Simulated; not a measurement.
# In3Rh3Dy3, PBE: a self-consistent calculation at fixed positions

Program: an electronic-structure code (development build), plane waves with its own PAW datasets. The cell is strained, with displaced atoms. It was generated, and needn't be a real material.

## Input

Lengths are in Å, energies in eV and positions fractional. Keys for the starting density, mixing and convergence are left out.

```yaml
crystal:
  lattice:
    - [7.624787, 0.004164, 0.110306]
    - [-3.808787, 6.42883, -0.110962]
    - [0.057309, -0.033481, 4.049946]
  atoms:
    - { symbol: In, position: [0.257051, 0.998379, 0.027417] }
    - { symbol: In, position: [0.747728, 0.734153, 0.007115] }
    - { symbol: In, position: [0.008801, 0.26281, 0.007513] }
    - { symbol: Rh, position: [0.017238, 0.004303, 0.479242] }
    - { symbol: Rh, position: [0.34774, 0.665453, 0.999939] }
    - { symbol: Rh, position: [0.663477, 0.333534, 0.980438] }
    - { symbol: Dy, position: [0.560619, 0.990067, 0.471263] }
    - { symbol: Dy, position: [0.436828, 0.40965, 0.493916] }
    - { symbol: Dy, position: [0.995775, 0.59494, 0.512798] }
kpoints:
  mp_grid: { grid: [3, 3, 5], shift: [0.5, 0.0, 0.0] }
magnetization:
  spin_polarized: false
scf:
  occupations: { method: fermi_dirac }
  lower_state_search: "off"
hamiltonian:
  pseudopotentials: { kind: paw }
  xc: pbe
basis:
  ecutwfc: 420
```

## Result

- Free energy: -67813.2910 eV per cell, -7534.8101 eV per atom (its zero depends on the PAW datasets)
- Energy extrapolated to zero smearing: -67812.1115 eV per cell
- Valence electrons: 150
- k-points at the start of the run: 23
- Spin: not polarised

Electrons near each atom are the smooth valence density's integral over a sphere (radii in Å: In 1.40, Rh 1.40, Dy 1.40). The spheres may overlap, only waves up to 11 Å⁻¹ are summed, and the values aren't ionic charges.

| Atom | Electrons |
|---|---|
| In 1 | 11.66 |
| In 2 | 11.60 |
| In 3 | 11.52 |
| Rh 4 | 16.27 |
| Rh 5 | 16.22 |
| Rh 6 | 16.28 |
| Dy 7 | 17.91 |
| Dy 8 | 17.94 |
| Dy 9 | 17.90 |

Long-wave Fourier components of the smooth valence density, as its integral over the cell times exp(-iG·r), in electrons:

| h k l | d, Å | Re | Im |
|---|---|---|---|
| 1 0 0 | 6.561 | -5.98 | -1.49 |
| 1 -1 0 | 6.553 | -0.97 | -7.46 |
| 0 1 0 | 6.430 | -2.74 | 1.17 |
| 0 0 1 | 4.048 | -3.82 | -4.68 |
| 2 -1 0 | 3.811 | 13.6 | -8.16 |
| 1 1 0 | 3.739 | 9.41 | 2.93 |
| 1 -2 0 | 3.734 | 8.05 | 10.0 |
| 1 -1 1 | 3.496 | -3.20 | 3.72 |
| 1 0 1 | 3.470 | -7.17 | 2.53 |
| 0 1 -1 | 3.452 | -8.05 | 5.93 |
| 1 0 -1 | 3.421 | -3.43 | 0.00 |
| 0 1 1 | 3.400 | -7.04 | -7.32 |
| 1 -1 -1 | 3.394 | -6.50 | 7.11 |
| 2 0 0 | 3.281 | 26.5 | -1.22 |

This state isn't known to be the ground state.
